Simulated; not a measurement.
# SmAl2Si2, PBE: a self-consistent calculation at fixed positions

Program: an electronic-structure code (development build), plane waves with its own PAW datasets. The cell is a slab in vacuum. It was generated, and needn't be a real material.

## Input

Lengths are in Å, energies in eV and positions fractional. Keys for the starting density, mixing and convergence are left out.

```yaml
crystal:
  lattice:
    - [8.066883, 0.0, 0.0]
    - [-1.257028, -4.017426, 0.0]
    - [0.0, 0.0, 18.98273634]
  atoms:
    - { symbol: Sm, position: [0.953371, 0.072711, 0.44892249] }
    - { symbol: Al, position: [0.600006, 0.406444, 0.44777528] }
    - { symbol: Al, position: [0.301559, 0.74324, 0.45944722] }
    - { symbol: Si, position: [0.082973, 0.607168, 0.55222472] }
    - { symbol: Si, position: [0.601982, 0.8756, 0.52125848] }
kpoints:
  mp_grid: { grid: [3, 5, 1], shift: [0.0, 0.0, 0.0] }
magnetization:
  spin_polarized: true
scf:
  occupations: { method: fermi_dirac }
hamiltonian:
  pseudopotentials: { kind: paw }
  xc: pbe
efield:
  axis: 3
  dipole_correction: true
basis:
  ecutwfc: 420
```

## Result

- Free energy: -10587.1121 eV per cell, -2117.4224 eV per atom (its zero depends on the PAW datasets)
- Energy extrapolated to zero smearing: -10586.9306 eV per cell
- Valence electrons: 30
- k-points at the start of the run: 8
- Spin: collinear
- Total spin moment of the cell: about 6.3 μB

Electrons near each atom are the smooth valence density's integral over a sphere (radii in Å: Sm 1.40, Al 1.40, Si 1.40). The spheres may overlap, only waves up to 11 Å⁻¹ are summed, and the values aren't ionic charges. The spin moments are the program's own, from other spheres that don't overlap.

| Atom | Electrons | Spin moment, μB |
|---|---|---|
| Sm 1 | 13.72 | 5.68 |
| Al 2 | 1.91 | 0.01 |
| Al 3 | 1.91 | 0.00 |
| Si 4 | 2.92 | 0.07 |
| Si 5 | 3.10 | 0.03 |

Long-wave Fourier components of the smooth valence density, as the integral over the cell of the density times exp(-iG·r), in electrons:

| h k l | d, Å | Re | Im |
|---|---|---|---|
| 0 0 1 | 18.983 | -27.9 | -4.76 |
| 0 0 2 | 9.491 | 22.4 | 8.48 |
| 1 0 0 | 7.699 | 11.1 | 3.57 |
| 1 0 1 | 7.134 | -8.91 | -6.20 |
| 1 0 -1 | 7.134 | -11.7 | -0.60 |
| 0 0 3 | 6.328 | -15.0 | -10.6 |
| 1 0 2 | 5.979 | 5.65 | 8.18 |
| 1 0 -2 | 5.979 | 10.7 | -2.38 |
| 1 0 3 | 4.888 | -1.97 | -9.28 |
| 1 0 -3 | 4.888 | -8.23 | 4.99 |
| 0 0 4 | 4.746 | 7.58 | 10.9 |
| 1 -1 0 | 4.099 | 5.13 | 8.49 |
| 1 0 4 | 4.040 | -1.49 | 9.35 |
| 1 0 -4 | 4.040 | 4.97 | -6.85 |

This state isn't known to be the ground state. An open f shell has many self-consistent states, and a run often ends in a higher one.
